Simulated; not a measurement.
# Se6Cu6, a composed functional: a self-consistent calculation at fixed positions

Program: an electronic-structure code (development build), plane waves with its own PAW datasets. The cell matches entry 2106766 of the Crystallography Open Database, at 0.965 times its volume per atom.

## Input

Lengths are in Å, energies in eV and positions fractional. Keys for the starting density, mixing and convergence are left out.

```yaml
crystal:
  lattice:
    - [3.73334065, 0.0, 0.0]
    - [-1.86667032, 3.23316391, 0.0]
    - [0.0, 0.0, 15.71995315]
  atoms:
    - { symbol: Se, position: [0.0, 0.0, 0.0726] }
    - { symbol: Se, position: [0.0, 0.0, 0.5726] }
    - { symbol: Se, position: [0.0, 0.0, 0.4274] }
    - { symbol: Se, position: [0.0, 0.0, 0.9274] }
    - { symbol: Se, position: [0.3333, 0.6667, 0.25] }
    - { symbol: Se, position: [0.6666, 0.3333, 0.75] }
    - { symbol: Cu, position: [0.3333, 0.6667, 0.75] }
    - { symbol: Cu, position: [0.6666, 0.3333, 0.25] }
    - { symbol: Cu, position: [0.3333, 0.6667, 0.1057] }
    - { symbol: Cu, position: [0.6666, 0.3333, 0.6057] }
    - { symbol: Cu, position: [0.3333, 0.6667, 0.3943] }
    - { symbol: Cu, position: [0.6667, 0.3334, 0.8943] }
kpoints:
  mp_grid: { grid: [6, 6, 2], shift: [0.0, 0.0, 0.5] }
magnetization:
  spin_polarized: false
scf:
  occupations: { method: fermi_dirac }
  lower_state_search: "off"
hamiltonian:
  pseudopotentials: { kind: paw }
  xc: { exchange: pbe, correlation: pbe }
basis:
  ecutwfc: 420
```

## Result

- Free energy: -72562.6952 eV per cell, -6046.8913 eV per atom (its zero depends on the PAW datasets)
- Energy extrapolated to zero smearing: -72562.6381 eV per cell
- Valence electrons: 210
- k-points at the start of the run: 36
- Spin: not polarised

Electrons near each atom are the smooth valence density's integral over a sphere (radii in Å: Se 1.40, Cu 1.40). The spheres may overlap, only waves up to 11 Å⁻¹ are summed, and the values aren't ionic charges.

| Atom | Electrons |
|---|---|
| Se 1 | 15.51 |
| Se 2 | 15.51 |
| Se 3 | 15.51 |
| Se 4 | 15.51 |
| Se 5 | 15.87 |
| Se 6 | 15.87 |
| Cu 7 | 19.31 |
| Cu 8 | 19.31 |
| Cu 9 | 19.33 |
| Cu 10 | 19.33 |
| Cu 11 | 19.33 |
| Cu 12 | 19.33 |

Long-wave Fourier components of the smooth valence density, as its integral over the cell times exp(-iG·r), in electrons:

| h k l | d, Å | Re | Im |
|---|---|---|---|
| 0 0 2 | 7.860 | -12.2 | 0.00 |
| 0 0 4 | 3.930 | -12.2 | 0.00 |
| 1 0 0 | 3.233 | -11.2 | -0.01 |
| 1 -1 0 | 3.233 | -11.2 | -0.02 |
| 0 1 0 | 3.233 | -11.2 | 0.00 |
| 1 0 1 | 3.167 | -25.5 | 0.00 |
| 1 0 -1 | 3.167 | 25.5 | 0.01 |
| 1 -1 1 | 3.167 | 25.5 | 0.01 |
| 1 -1 -1 | 3.167 | -25.5 | -0.01 |
| 0 1 1 | 3.167 | 25.5 | 0.00 |
| 0 1 -1 | 3.167 | -25.5 | 0.01 |
| 1 0 2 | 2.990 | 44.9 | 0.01 |
| 1 0 -2 | 2.990 | 44.9 | 0.00 |
| 1 -1 2 | 2.990 | 44.9 | 0.01 |

This state isn't known to be the ground state.
